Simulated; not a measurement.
# AgAlSe2, r2SCAN: a self-consistent calculation at fixed positions

Program: an electronic-structure code (development build), plane waves with its own PAW datasets. The cell is a known structure type with other elements put in, at an estimated volume. It was generated, and needn't be a real material.

## Input

Lengths are in Å, energies in eV and positions fractional. Keys for the starting density, mixing and convergence are left out.

```yaml
crystal:
  lattice:
    - [1.148827, -3.699812, 0.0]
    - [0.0, 2.028259, -3.300696]
    - [5.383262, 3.699812, 0.0]
  atoms:
    - { symbol: Ag, position: [0.0, 0.0, 0.0] }
    - { symbol: Al, position: [0.5, 0.5, 0.5] }
    - { symbol: Se, position: [0.26, 0.74, 0.78] }
    - { symbol: Se, position: [0.74, 0.26, 0.22] }
kpoints:
  mp_grid: { grid: [5, 5, 3], shift: [0.0, 0.0, 0.5] }
magnetization:
  spin_polarized: false
scf:
  occupations: { method: cold, width: 0.0396 }
  lower_state_search: "off"
hamiltonian:
  pseudopotentials: { kind: paw }
  xc: r2scan
basis:
  ecutwfc: 500
```

## Result

- Free energy: -19101.6625 eV per cell, -4775.4156 eV per atom (its zero depends on the PAW datasets)
- Energy extrapolated to zero smearing: -19101.6625 eV per cell
- Valence electrons: 54
- k-points at the start of the run: 24
- Spin: not polarised

Electrons near each atom are the smooth valence density's integral over a sphere (radii in Å: Ag 1.40, Al 1.40, Se 1.40). The spheres may overlap, only waves up to 11 Å⁻¹ are summed, and the values aren't ionic charges.

| Atom | Electrons |
|---|---|
| Ag 1 | 18.27 |
| Al 2 | 1.62 |
| Se 3 | 15.13 |
| Se 4 | 15.13 |

Long-wave Fourier components of the smooth valence density, as the integral over the cell of the density times exp(-iG·r), in electrons:

| h k l | d, Å | Re | Im |
|---|---|---|---|
| 0 0 1 | 6.137 | 20.5 | 0.00 |
| 1 -1 -1 | 3.301 | 11.4 | 0.00 |
| 0 1 0 | 3.301 | 11.4 | 0.00 |
| 1 0 0 | 3.301 | 11.4 | 0.00 |
| 0 1 1 | 3.152 | -8.77 | 0.00 |
| 1 -1 0 | 3.152 | -8.77 | 0.00 |
| 1 0 -1 | 3.152 | -8.77 | 0.00 |
| 0 0 2 | 3.069 | -7.32 | 0.00 |
| 1 -1 -2 | 2.711 | 31.6 | 0.00 |
| 0 1 -1 | 2.711 | 31.6 | 0.00 |
| 1 0 1 | 2.711 | 31.6 | 0.00 |
| 0 1 2 | 2.480 | 4.92 | 0.00 |
| 1 0 -2 | 2.480 | 4.92 | 0.00 |
| 1 -1 1 | 2.480 | 4.92 | 0.00 |

This state isn't known to be the ground state.
